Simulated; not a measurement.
# Pr2O4, PBE +U: a self-consistent calculation at fixed positions

Program: an electronic-structure code (development build), plane waves with its own PAW datasets. The cell is a known structure type with other elements put in, at an estimated volume. It was generated, and needn't be a real material.

## Input

Lengths are in Å, energies in eV and positions fractional. Keys for the starting density, mixing and convergence are left out.

```yaml
crystal:
  lattice:
    - [2.67338951, 2.67338951, 0.0]
    - [-2.67338951, 2.67338951, 0.0]
    - [0.0, 0.0, 5.34677901]
  atoms:
    - { symbol: Pr, position: [0.0, 0.0, 0.0], spin: 1.0 }
    - { symbol: Pr, position: [0.5, 0.5, 0.5], spin: 1.0 }
    - { symbol: O, position: [0.5, 0.0, 0.25] }
    - { symbol: O, position: [0.0, 0.5, 0.75] }
    - { symbol: O, position: [0.5, 0.0, 0.75] }
    - { symbol: O, position: [0.0, 0.5, 0.25] }
kpoints:
  mp_grid: { grid: [5, 5, 4], shift: [0.5, 0.5, 0.5] }
magnetization:
  spin_polarized: true
scf:
  occupations: { method: fermi_dirac, width: 0.066 }
hamiltonian:
  pseudopotentials: { kind: paw }
  xc: pbe
  hubbard:
    projectors: all-electron-ortho-atomic
    sites: [{ species: Pr, l: f, u_eff: 2.58 }]
basis:
  ecutwfc: 420
```

## Result

- Free energy: -16145.6834 eV per cell, -2690.9472 eV per atom (its zero depends on the PAW datasets)
- Energy extrapolated to zero smearing: -16145.6834 eV per cell
- Valence electrons: 50
- k-points at the start of the run: 50 (the crystal's symmetry wasn't imposed)
- Spin: collinear
- Total spin moment of the cell: about 2.0 μB

Electrons near each atom are the smooth valence density's integral over a sphere (radii in Å: Pr 1.40, O 0.95). The spheres may overlap, only waves up to 11 Å⁻¹ are summed, and the values aren't ionic charges. The spin moments are the program's own, from other spheres that don't overlap.

| Atom | Electrons | Spin moment, μB |
|---|---|---|
| Pr 1 | 10.57 | 1.05 |
| Pr 2 | 10.57 | 1.05 |
| O 3 | 5.72 | -0.05 |
| O 4 | 5.72 | -0.05 |
| O 5 | 5.72 | -0.05 |
| O 6 | 5.72 | -0.05 |

Long-wave Fourier components of the smooth valence density, as its integral over the cell times exp(-iG·r), in electrons:

| h k l | d, Å | Re | Im |
|---|---|---|---|
| 0 1 1 | 3.087 | 11.6 | 0.00 |
| 0 1 -1 | 3.087 | 11.6 | 0.00 |
| 1 0 1 | 3.087 | 11.6 | 0.00 |
| 1 0 -1 | 3.087 | 11.6 | 0.00 |
| 1 -1 0 | 2.673 | -7.58 | 0.00 |
| 1 1 0 | 2.673 | -7.58 | 0.00 |
| 0 0 2 | 2.673 | -7.56 | 0.00 |
| 2 0 0 | 1.890 | 14.9 | 0.00 |
| 0 2 0 | 1.890 | 14.9 | 0.00 |
| 1 1 2 | 1.890 | 14.9 | 0.00 |
| 1 1 -2 | 1.890 | 14.9 | 0.00 |
| 1 -1 2 | 1.890 | 14.9 | 0.00 |
| 1 -1 -2 | 1.890 | 14.9 | 0.00 |
| 1 2 0 | 1.691 | -0.04 | 0.00 |

This state isn't known to be the ground state. An open f shell has many self-consistent states, and a run often ends in a higher one.
